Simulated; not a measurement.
# Sc2Ca4, r2SCANh: a self-consistent calculation at fixed positions

Program: an electronic-structure code (development build), plane waves with its own PAW datasets. The cell is a known structure type with other elements put in, then strained and with its atoms displaced. It was generated, and needn't be a real material.

## Input

Lengths are in Å, energies in eV and positions fractional. Keys for the starting density, mixing and convergence are left out.

```yaml
crystal:
  lattice:
    - [2.772881, 4.817542, 0.024221]
    - [-2.7948, 4.830196, 0.007974]
    - [0.021157, 0.024204, 7.187579]
  atoms:
    - { symbol: Sc, position: [0.30815, 0.360214, 0.278831] }
    - { symbol: Sc, position: [0.67113, 0.656128, 0.774613] }
    - { symbol: Ca, position: [0.994853, 0.009346, 0.041018] }
    - { symbol: Ca, position: [0.00558, 0.9955, 0.527629] }
    - { symbol: Ca, position: [0.346091, 0.320152, 0.800849] }
    - { symbol: Ca, position: [0.64604, 0.682436, 0.307811] }
kpoints:
  mp_grid: { grid: [2, 2, 2], shift: [0, 0, 0] }
magnetization:
  spin_polarized: false
scf:
  occupations: { method: gaussian, width: 0.0376 }
hamiltonian:
  pseudopotentials: { kind: paw }
  xc: r2scanh
basis:
  ecutwfc: 500
```

## Result

The hybrid ran on the mesh above. Its free energy and density were then corrected to a 4×4×3 mesh, by adding the change that an r2SCAN run showed between the two meshes.

- Free energy: -11564.2438 eV per cell, -1927.3740 eV per atom (its zero depends on the PAW datasets)
- Valence electrons: 62
- k-points at the start of the run: 8
- Spin: not polarised

Electrons near each atom are the smooth valence density's integral over a sphere (radii in Å: Sc 1.40, Ca 1.40). The spheres may overlap, only waves up to 11 Å⁻¹ are summed, and the values aren't ionic charges.

| Atom | Electrons |
|---|---|
| Sc 1 | 9.31 |
| Sc 2 | 9.29 |
| Ca 3 | 8.38 |
| Ca 4 | 8.39 |
| Ca 5 | 8.44 |
| Ca 6 | 8.46 |

Long-wave Fourier components of the smooth valence density, as its integral over the cell times exp(-iG·r), in electrons:

| h k l | d, Å | Re | Im |
|---|---|---|---|
| 0 0 1 | 7.187 | -0.79 | -0.55 |
| 0 1 0 | 4.832 | -1.39 | 0.35 |
| 1 1 0 | 4.824 | -0.34 | -0.49 |
| 1 0 0 | 4.813 | -0.82 | -0.71 |
| 1 1 1 | 4.018 | 2.04 | 0.97 |
| 1 0 1 | 4.015 | -3.08 | -2.17 |
| 0 1 -1 | 4.013 | 0.66 | -2.60 |
| 0 1 1 | 4.007 | -0.32 | -2.73 |
| 1 1 -1 | 3.993 | -1.86 | 2.22 |
| 1 0 -1 | 3.983 | 3.20 | 0.37 |
| 0 0 2 | 3.594 | -11.5 | 7.22 |
| 1 0 2 | 2.891 | 19.5 | -9.46 |
| 1 1 2 | 2.891 | 19.2 | -9.84 |
| 0 1 -2 | 2.886 | 20.2 | 9.31 |

This state isn't known to be the ground state.
